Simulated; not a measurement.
# AlCo3, r2SCAN: a self-consistent calculation at fixed positions

Program: an electronic-structure code (development build), plane waves with its own PAW datasets. The cell is a known structure type with other elements put in, at an estimated volume. It was generated, and needn't be a real material.

## Input

Lengths are in Å, energies in eV and positions fractional. Keys for the starting density, mixing and convergence are left out.

```yaml
crystal:
  lattice:
    - [3.555808, 0.0, 0.0]
    - [0.0, 3.555808, 0.0]
    - [0.0, 0.0, 3.409176]
  atoms:
    - { symbol: Al, position: [0.0, 0.0, 0.0] }
    - { symbol: Co, position: [0.5, 0.5, 0.0] }
    - { symbol: Co, position: [0.0, 0.5, 0.5] }
    - { symbol: Co, position: [0.5, 0.0, 0.5] }
kpoints:
  mp_grid: { grid: [5, 5, 5], shift: [0.5, 0.5, 0.0] }
magnetization:
  spin_polarized: false
scf:
  occupations: { method: fermi_dirac }
  lower_state_search: "off"
hamiltonian:
  pseudopotentials: { kind: paw }
  xc: r2scan
basis:
  ecutwfc: 500
```

## Result

- Free energy: -15934.8365 eV per cell, -3983.7091 eV per atom (its zero depends on the PAW datasets)
- Energy extrapolated to zero smearing: -15934.7369 eV per cell
- Valence electrons: 54
- k-points at the start of the run: 18
- Spin: not polarised

Electrons near each atom are the smooth valence density's integral over a sphere (radii in Å: Al 1.40, Co 1.39). The spheres may overlap, only waves up to 11 Å⁻¹ are summed, and the values aren't ionic charges.

| Atom | Electrons |
|---|---|
| Al 1 | 2.91 |
| Co 2 | 17.19 |
| Co 3 | 17.24 |
| Co 4 | 17.24 |

Long-wave Fourier components of the smooth valence density, as its integral over the cell times exp(-iG·r), in electrons:

| h k l | d, Å | Re | Im |
|---|---|---|---|
| 0 1 0 | 3.556 | -12.7 | 0.00 |
| 1 0 0 | 3.556 | -12.7 | 0.00 |
| 0 0 1 | 3.409 | -12.6 | 0.00 |
| 1 1 0 | 2.514 | -11.2 | 0.00 |
| 1 -1 0 | 2.514 | -11.2 | 0.00 |
| 0 1 1 | 2.461 | -11.1 | 0.00 |
| 0 1 -1 | 2.461 | -11.1 | 0.00 |
| 1 0 1 | 2.461 | -11.1 | 0.00 |
| 1 0 -1 | 2.461 | -11.1 | 0.00 |
| 1 1 1 | 2.023 | 28.7 | 0.00 |
| 1 1 -1 | 2.023 | 28.7 | 0.00 |
| 1 -1 1 | 2.023 | 28.7 | 0.00 |
| 1 -1 -1 | 2.023 | 28.7 | 0.00 |
| 0 2 0 | 1.778 | 25.5 | 0.00 |

This state isn't known to be the ground state.
